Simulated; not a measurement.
# Tb2As4Cu2, r2SCAN +U: a self-consistent calculation at fixed positions

Program: an electronic-structure code (development build), plane waves with its own PAW datasets. The cell is a slab in vacuum. It was generated, and needn't be a real material.

## Input

Lengths are in Å, energies in eV and positions fractional. Keys for the starting density, mixing and convergence are left out.

```yaml
crystal:
  lattice:
    - [10.027327, 0.0, 0.0]
    - [-0.087489, 5.486349, 0.0]
    - [0.0, 0.0, 18.97015857]
  atoms:
    - { symbol: Tb, position: [0.2294, 0.15531, 0.44807216], spin: 6.0 }
    - { symbol: Tb, position: [0.785604, 0.563781, 0.46231949], spin: -6.0 }
    - { symbol: As, position: [0.998877, 0.369773, 0.54694629] }
    - { symbol: As, position: [0.977798, 0.818077, 0.53473143] }
    - { symbol: As, position: [0.303455, 0.637939, 0.47505412] }
    - { symbol: As, position: [0.663479, 0.141827, 0.46533766] }
    - { symbol: Cu, position: [0.485502, 0.395883, 0.55192784], spin: 1.0 }
    - { symbol: Cu, position: [0.534839, 0.884393, 0.53187714], spin: -1.0 }
kpoints:
  mp_grid: { grid: [2, 4, 1], shift: [0.0, 0.0, 0.0] }
magnetization:
  spin_polarized: true
scf:
  occupations: { method: fermi_dirac }
hamiltonian:
  pseudopotentials: { kind: paw }
  xc: r2scan
  hubbard:
    projectors: all-electron-ortho-atomic
    sites: [{ species: Cu, l: d, u_eff: 3.75 }]
efield:
  axis: 3
  dipole_correction: true
basis:
  ecutwfc: 500
```

## Result

- Free energy: -52630.3490 eV per cell, -6578.7936 eV per atom (its zero depends on the PAW datasets)
- Energy extrapolated to zero smearing: -52630.2247 eV per cell
- Valence electrons: 136
- k-points at the start of the run: 6
- Spin: collinear
- Total spin moment of the cell: about -0.1 μB

Electrons near each atom are the smooth valence density's integral over a sphere (radii in Å: Tb 1.40, As 1.40, Cu 1.40). The spheres may overlap, only waves up to 11 Å⁻¹ are summed, and the values aren't ionic charges. The spin moments are the program's own, from other spheres that don't overlap.

| Atom | Electrons | Spin moment, μB |
|---|---|---|
| Tb 1 | 16.62 | 5.74 |
| Tb 2 | 16.75 | -5.87 |
| As 3 | 13.88 | 0.05 |
| As 4 | 13.90 | 0.05 |
| As 5 | 13.92 | -0.10 |
| As 6 | 14.06 | 0.02 |
| Cu 7 | 18.10 | 0.00 |
| Cu 8 | 18.32 | 0.00 |

Long-wave Fourier components of the smooth valence density, as its integral over the cell times exp(-iG·r), in electrons:

| h k l | d, Å | Re | Im |
|---|---|---|---|
| 0 0 1 | 18.970 | -130 | 1.60 |
| 1 0 0 | 10.026 | -13.8 | 2.93 |
| 0 0 2 | 9.485 | 113 | -3.19 |
| 1 0 1 | 8.864 | 11.7 | -4.42 |
| 1 0 -1 | 8.864 | 15.1 | -1.90 |
| 1 0 2 | 6.890 | -9.17 | 6.28 |
| 1 0 -2 | 6.890 | -15.2 | 1.28 |
| 0 0 3 | 6.323 | -88.8 | 4.63 |
| 0 1 0 | 5.486 | -10.2 | -3.67 |
| 1 0 3 | 5.348 | 6.64 | -8.13 |
| 1 0 -3 | 5.348 | 14.1 | -0.94 |
| 0 1 1 | 5.270 | 7.55 | -0.53 |
| 0 1 -1 | 5.270 | 11.6 | 5.68 |
| 2 0 0 | 5.013 | 13.0 | -1.15 |

This state isn't known to be the ground state. An open f shell has many self-consistent states, and a run often ends in a higher one.
